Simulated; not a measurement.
# Te2, a composed functional: a self-consistent calculation at fixed positions

Program: an electronic-structure code (development build), plane waves with its own PAW datasets. The system is an isolated atom, molecule or cluster in a periodic box.

## Input

Lengths are in Å, energies in eV and positions fractional. Keys for the starting density, mixing and convergence are left out.

```yaml
crystal:
  lattice:
    - [12.512215, 0.0, 0.0]
    - [0.0, 11.415, 0.0]
    - [0.0, 0.0, 11.879924]
  atoms:
    - { symbol: Te, position: [0.613309, 0.649596, 0.468071] }
    - { symbol: Te, position: [0.682285, 0.487398, 0.278152] }
kpoints:
  mp_grid: { grid: [1, 1, 1], shift: [0.0, 0.0, 0.0] }
magnetization:
  spin_polarized: false
scf:
  occupations: { method: gaussian, width: 0.0747 }
  lower_state_search: "off"
hamiltonian:
  pseudopotentials: { kind: paw }
  xc:
    exchange: { pbe: { weight: 1.0, kappa: 0.73, mu: 0.2026 } }
    correlation: pbesol
basis:
  ecutwfc: 420
```

## Result

- Free energy: -13943.8290 eV per cell, -6971.9145 eV per atom (its zero depends on the PAW datasets)
- Energy extrapolated to zero smearing: -13943.7869 eV per cell
- Valence electrons: 32
- k-points at the start of the run: 1
- Spin: not polarised

Electrons near each atom are the smooth valence density's integral over a sphere (radii in Å: Te 1.40). The spheres may overlap, only waves up to 11 Å⁻¹ are summed, and the values aren't ionic charges.

| Atom | Electrons |
|---|---|
| Te 1 | 13.83 |
| Te 2 | 13.83 |

Long-wave Fourier components of the smooth valence density, as its integral over the cell times exp(-iG·r), in electrons:

| h k l | d, Å | Re | Im |
|---|---|---|---|
| 1 0 0 | 12.512 | -18.0 | 24.1 |
| 0 0 1 | 11.880 | -17.8 | -18.2 |
| 0 1 0 | 11.415 | -24.3 | 11.1 |
| 1 0 1 | 8.615 | 27.2 | -3.59 |
| 1 0 -1 | 8.615 | -3.15 | -20.1 |
| 1 1 0 | 8.433 | 5.92 | -27.5 |
| 1 -1 0 | 8.433 | 19.4 | -10.5 |
| 0 1 1 | 8.231 | 12.4 | 4.77 |
| 0 1 -1 | 8.231 | 9.80 | -27.4 |
| 1 1 1 | 6.877 | -15.1 | 9.54 |
| 1 1 -1 | 6.877 | 14.9 | 22.4 |
| 1 -1 1 | 6.877 | -26.7 | -8.24 |
| 1 -1 -1 | 6.877 | -1.93 | 6.85 |
| 2 0 0 | 6.256 | -7.07 | -24.0 |

This state isn't known to be the ground state.
